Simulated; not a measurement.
# Ni4Sn4S4, r2SCAN +U: a self-consistent calculation at fixed positions

Program: an electronic-structure code (development build), plane waves with its own PAW datasets. The cell is a known structure type with other elements put in, then strained and with its atoms displaced. It was generated, and needn't be a real material.

## Input

Lengths are in Å, energies in eV and positions fractional. Keys for the starting density, mixing and convergence are left out.

```yaml
crystal:
  lattice:
    - [5.865278, -0.055771, -0.000676]
    - [-0.055771, 6.184945, -0.067935]
    - [-0.000676, -0.067935, 5.92273]
  atoms:
    - { symbol: Ni, position: [0.03005, 0.004195, 0.974225] }
    - { symbol: Ni, position: [0.504769, 0.970773, 0.53937] }
    - { symbol: Ni, position: [0.527537, 0.524721, 0.051401] }
    - { symbol: Ni, position: [0.002425, 0.511174, 0.561091] }
    - { symbol: Sn, position: [0.657559, 0.611564, 0.628271] }
    - { symbol: Sn, position: [0.912065, 0.385019, 0.113016] }
    - { symbol: Sn, position: [0.131532, 0.928608, 0.408374] }
    - { symbol: Sn, position: [0.359355, 0.137503, 0.92894] }
    - { symbol: S, position: [0.353898, 0.41672, 0.359382] }
    - { symbol: S, position: [0.105245, 0.627479, 0.951293] }
    - { symbol: S, position: [0.894998, 0.123659, 0.627287] }
    - { symbol: S, position: [0.586673, 0.886486, 0.122326] }
kpoints:
  mp_grid: { grid: [3, 3, 3], shift: [0.5, 0.0, 0.0] }
magnetization:
  spin_polarized: false
scf:
  occupations: { method: gaussian, width: 0.0452 }
  lower_state_search: "off"
hamiltonian:
  pseudopotentials: { kind: paw }
  xc: r2scan
  hubbard:
    projectors: all-electron-ortho-atomic
    sites: [{ species: Ni, l: d, u_eff: 5.35 }]
basis:
  ecutwfc: 500
```

## Result

- Free energy: -51148.5897 eV per cell, -4262.3825 eV per atom (its zero depends on the PAW datasets)
- Energy extrapolated to zero smearing: -51148.5869 eV per cell
- Valence electrons: 152
- k-points at the start of the run: 14
- Spin: not polarised

Electrons near each atom are the smooth valence density's integral over a sphere (radii in Å: Ni 1.38, Sn 1.40, S 1.32). The spheres may overlap, only waves up to 11 Å⁻¹ are summed, and the values aren't ionic charges.

| Atom | Electrons |
|---|---|
| Ni 1 | 18.14 |
| Ni 2 | 17.76 |
| Ni 3 | 17.97 |
| Ni 4 | 17.93 |
| Sn 5 | 12.40 |
| Sn 6 | 12.55 |
| Sn 7 | 12.38 |
| Sn 8 | 12.58 |
| S 9 | 5.39 |
| S 10 | 5.64 |
| S 11 | 5.51 |
| S 12 | 5.39 |

Eigenvalues of the Hubbard occupation matrices (for one spin):

- Ni 1 3d: 0.79 0.84 0.96 0.96 0.97
- Ni 2 3d: 0.78 0.85 0.96 0.97 0.97
- Ni 3 3d: 0.77 0.81 0.97 0.97 0.97
- Ni 4 3d: 0.81 0.83 0.96 0.96 0.97

Long-wave Fourier components of the smooth valence density, as its integral over the cell times exp(-iG·r), in electrons:

| h k l | d, Å | Re | Im |
|---|---|---|---|
| 0 1 0 | 6.183 | -0.07 | 3.16 |
| 0 0 1 | 5.922 | 3.80 | 5.01 |
| 1 0 0 | 5.864 | 4.52 | -3.10 |
| 0 1 -1 | 4.325 | 0.26 | -19.1 |
| 1 -1 0 | 4.295 | 3.70 | -13.0 |
| 0 1 1 | 4.229 | -4.35 | -10.4 |
| 1 1 0 | 4.216 | -5.81 | -26.7 |
| 1 0 -1 | 4.168 | 3.90 | -4.06 |
| 1 0 1 | 4.166 | -4.06 | -3.43 |
| 1 -1 1 | 3.502 | 38.7 | -6.02 |
| 1 1 -1 | 3.460 | 33.3 | 11.3 |
| 1 -1 -1 | 3.452 | 33.0 | -1.67 |
| 1 1 1 | 3.409 | 32.6 | -17.8 |
| 0 2 0 | 3.091 | 62.0 | -4.08 |

This state isn't known to be the ground state.
